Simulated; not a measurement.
# Te2Au2RbCd4As3, a composed functional: a self-consistent calculation at fixed positions

Program: an electronic-structure code (development build), plane waves with its own PAW datasets. The cell is a stack of two films. It was generated, and needn't be a real material.

## Input

Lengths are in Å, energies in eV and positions fractional. Keys for the starting density, mixing and convergence are left out.

```yaml
crystal:
  lattice:
    - [4.431409, -0.027232, 0.012647]
    - [-2.19212, -3.888525, 0.020131]
    - [0.057249, -0.138272, 20.154597]
  atoms:
    - { symbol: Te, position: [0.680698, 0.47046, 0.095857] }
    - { symbol: Te, position: [0.318991, 0.794668, 0.291574] }
    - { symbol: Au, position: [0.02576, 0.165954, 0.061539] }
    - { symbol: Au, position: [0.606228, 0.472391, 0.241154] }
    - { symbol: Rb, position: [0.856822, 0.676714, 0.563449] }
    - { symbol: Cd, position: [0.160343, 0.349392, 0.395563] }
    - { symbol: Cd, position: [0.602614, 0.069033, 0.698719] }
    - { symbol: Cd, position: [0.229048, 0.33569, 0.824922] }
    - { symbol: Cd, position: [0.885715, 0.732214, 0.948046] }
    - { symbol: As, position: [0.168249, 0.347998, 0.678425] }
    - { symbol: As, position: [0.52157, 0.950384, 0.431628] }
    - { symbol: As, position: [0.462976, 0.027124, 0.863234] }
kpoints:
  mp_grid: { grid: [5, 5, 1], shift: [0.5, 0.5, 0.0] }
magnetization:
  spin_polarized: false
scf:
  occupations: { method: gaussian, width: 0.0451 }
  lower_state_search: "off"
hamiltonian:
  pseudopotentials: { kind: paw }
  xc: { exchange: { slater: 0.89, rpbe: 0.11 }, correlation: pbe }
basis:
  ecutwfc: 420
```

## Result

- Free energy: -88949.1329 eV per cell, -7412.4277 eV per atom (its zero depends on the PAW datasets)
- Energy extrapolated to zero smearing: -88949.1304 eV per cell
- Valence electrons: 204
- k-points at the start of the run: 13
- Spin: not polarised

Electrons near each atom are the smooth valence density's integral over a sphere (radii in Å: Te 1.40, Au 1.40, Rb 1.40, Cd 1.40, As 1.40). The spheres may overlap, only waves up to 11 Å⁻¹ are summed, and the values aren't ionic charges.

| Atom | Electrons |
|---|---|
| Te 1 | 14.08 |
| Te 2 | 14.08 |
| Au 3 | 17.86 |
| Au 4 | 17.79 |
| Rb 5 | 7.45 |
| Cd 6 | 18.83 |
| Cd 7 | 18.89 |
| Cd 8 | 18.85 |
| Cd 9 | 18.54 |
| As 10 | 14.19 |
| As 11 | 13.95 |
| As 12 | 14.11 |

Long-wave Fourier components of the smooth valence density, as its integral over the cell times exp(-iG·r), in electrons:

| h k l | d, Å | Re | Im |
|---|---|---|---|
| 0 0 1 | 20.153 | 14.8 | 2.52 |
| 0 0 2 | 10.076 | -15.2 | 20.9 |
| 0 0 3 | 6.718 | 20.2 | -19.5 |
| 0 0 4 | 5.038 | -15.4 | 8.07 |
| 0 0 5 | 4.031 | -18.9 | -48.8 |
| 0 1 0 | 3.902 | -6.06 | -25.8 |
| 1 0 0 | 3.873 | -10.6 | -9.54 |
| 0 1 1 | 3.840 | 13.3 | 22.4 |
| 1 -1 0 | 3.833 | 7.73 | 11.7 |
| 0 1 -1 | 3.821 | -21.1 | -22.7 |
| 1 0 1 | 3.812 | 23.6 | 21.1 |
| 1 0 -1 | 3.796 | 8.60 | 12.2 |
| 1 -1 -1 | 3.767 | 37.2 | -21.1 |
| 1 -1 1 | 3.764 | 14.3 | -33.4 |

This state isn't known to be the ground state.
